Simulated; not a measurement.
# Ag3Mg3As3, PBE: a self-consistent calculation at fixed positions

Program: an electronic-structure code (development build), plane waves with its own PAW datasets. The cell is a slab in vacuum. It was generated, and needn't be a real material.

## Input

Lengths are in Å, energies in eV and positions fractional. Keys for the starting density, mixing and convergence are left out.

```yaml
crystal:
  lattice:
    - [4.442855, 0.0, 0.0]
    - [2.118181, 3.955285, 0.0]
    - [0.0, 0.0, 21.64487]
  atoms:
    - { symbol: Ag, position: [0.400736, 0.431414, 0.083157] }
    - { symbol: Ag, position: [0.716135, 0.792131, 0.238873] }
    - { symbol: Ag, position: [0.254396, 0.998665, 0.406637] }
    - { symbol: Mg, position: [0.146424, 0.034256, 0.051136] }
    - { symbol: Mg, position: [0.474708, 0.381933, 0.201503] }
    - { symbol: Mg, position: [0.798837, 0.69658, 0.348498] }
    - { symbol: As, position: [0.7735, 0.790333, 0.119575] }
    - { symbol: As, position: [0.097925, 0.122357, 0.274718] }
    - { symbol: As, position: [0.507409, 0.35882, 0.426029] }
kpoints:
  mp_grid: { grid: [5, 5, 1], shift: [0.5, 0.5, 0.0] }
magnetization:
  spin_polarized: false
scf:
  occupations: { method: fermi_dirac }
  lower_state_search: "off"
hamiltonian:
  pseudopotentials: { kind: paw }
  xc: pbe
basis:
  ecutwfc: 420
```

## Result

- Free energy: -43110.3273 eV per cell, -4790.0364 eV per atom (its zero depends on the PAW datasets)
- Energy extrapolated to zero smearing: -43110.2547 eV per cell
- Valence electrons: 132
- k-points at the start of the run: 13
- Spin: not polarised

Electrons near each atom are the smooth valence density's integral over a sphere (radii in Å: Ag 1.40, Mg 1.40, As 1.40). The spheres may overlap, only waves up to 11 Å⁻¹ are summed, and the values aren't ionic charges.

| Atom | Electrons |
|---|---|
| Ag 1 | 18.25 |
| Ag 2 | 18.36 |
| Ag 3 | 18.21 |
| Mg 4 | 8.94 |
| Mg 5 | 9.04 |
| Mg 6 | 9.05 |
| As 7 | 14.07 |
| As 8 | 14.02 |
| As 9 | 13.97 |

Long-wave Fourier components of the smooth valence density, as its integral over the cell times exp(-iG·r), in electrons:

| h k l | d, Å | Re | Im |
|---|---|---|---|
| 0 0 1 | 21.645 | 3.79 | -90.7 |
| 0 0 2 | 10.822 | -9.29 | -2.13 |
| 0 0 3 | 7.215 | 1.47 | -34.1 |
| 0 0 4 | 5.411 | -11.3 | -0.46 |
| 0 0 5 | 4.329 | 4.28 | -36.3 |
| 0 1 0 | 3.955 | 8.41 | 2.78 |
| 1 0 0 | 3.917 | -16.6 | -3.52 |
| 0 1 1 | 3.891 | -1.97 | -1.45 |
| 0 1 -1 | 3.891 | -16.4 | 12.8 |
| 1 0 1 | 3.854 | 7.00 | 12.0 |
| 1 0 -1 | 3.854 | -5.59 | -3.78 |
| 1 1 0 | 3.830 | -8.18 | -0.51 |
| 1 1 1 | 3.772 | -2.31 | 29.2 |
| 1 1 -1 | 3.772 | 1.43 | 2.41 |

This state isn't known to be the ground state.
